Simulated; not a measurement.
# Pt4Dy2, PBE: a self-consistent calculation at fixed positions

Program: an electronic-structure code (development build), plane waves with its own PAW datasets. The cell is strained, with displaced atoms. It was generated, and needn't be a real material.

## Input

Lengths are in Å, energies in eV and positions fractional. Keys for the starting density, mixing and convergence are left out.

```yaml
crystal:
  lattice:
    - [0.01876, 3.820212, 3.909678]
    - [3.697844, 0.076053, 3.852385]
    - [3.749945, 3.815019, 0.023953]
  atoms:
    - { symbol: Pt, position: [0.66008, 0.595068, 0.602324] }
    - { symbol: Pt, position: [0.164702, 0.564099, 0.609253] }
    - { symbol: Pt, position: [0.584557, 0.680171, 0.144238] }
    - { symbol: Pt, position: [0.581291, 0.175773, 0.608658] }
    - { symbol: Dy, position: [0.039777, 0.99211, 0.006835] }
    - { symbol: Dy, position: [0.218529, 0.294671, 0.267039] }
kpoints:
  mp_grid: { grid: [4, 4, 4], shift: [0.5, 0.5, 0.0] }
magnetization:
  spin_polarized: true
scf:
  occupations: { method: fermi_dirac }
hamiltonian:
  pseudopotentials: { kind: paw }
  xc: pbe
basis:
  ecutwfc: 420
```

## Result

- Free energy: -71304.5576 eV per cell, -11884.0929 eV per atom (its zero depends on the PAW datasets)
- Energy extrapolated to zero smearing: -71304.3826 eV per cell
- Valence electrons: 112
- k-points at the start of the run: 32
- Spin: collinear
- Total spin moment of the cell: about 9.5 μB

Electrons near each atom are the smooth valence density's integral over a sphere (radii in Å: Pt 1.40, Dy 1.40). The spheres may overlap, only waves up to 11 Å⁻¹ are summed, and the values aren't ionic charges. The spin moments are the program's own, from other spheres that don't overlap.

| Atom | Electrons | Spin moment, μB |
|---|---|---|
| Pt 1 | 17.30 | 0.03 |
| Pt 2 | 17.74 | 0.03 |
| Pt 3 | 17.31 | 0.02 |
| Pt 4 | 17.69 | 0.03 |
| Dy 5 | 17.95 | 4.64 |
| Dy 6 | 18.05 | 4.63 |

Long-wave Fourier components of the smooth valence density, as its integral over the cell times exp(-iG·r), in electrons:

| h k l | d, Å | Re | Im |
|---|---|---|---|
| 1 1 1 | 4.417 | -1.63 | -7.61 |
| 1 0 0 | 4.386 | -6.53 | -5.34 |
| 0 0 1 | 4.382 | -10.4 | -1.07 |
| 0 1 0 | 4.301 | -12.8 | -0.61 |
| 1 1 0 | 3.868 | -3.13 | -1.82 |
| 1 0 1 | 3.778 | 3.33 | -4.83 |
| 0 1 1 | 3.714 | 19.8 | 6.04 |
| 2 1 1 | 2.732 | 21.4 | -0.57 |
| 1 0 -1 | 2.691 | 22.8 | -0.96 |
| 0 1 -1 | 2.675 | 23.4 | 8.37 |
| 1 1 2 | 2.674 | 22.1 | -1.22 |
| 1 2 1 | 2.667 | 18.9 | -7.37 |
| 1 -1 0 | 2.624 | 21.8 | 3.77 |
| 2 1 0 | 2.334 | 21.8 | 14.6 |

This state isn't known to be the ground state. An open f shell has many self-consistent states, and a run often ends in a higher one.
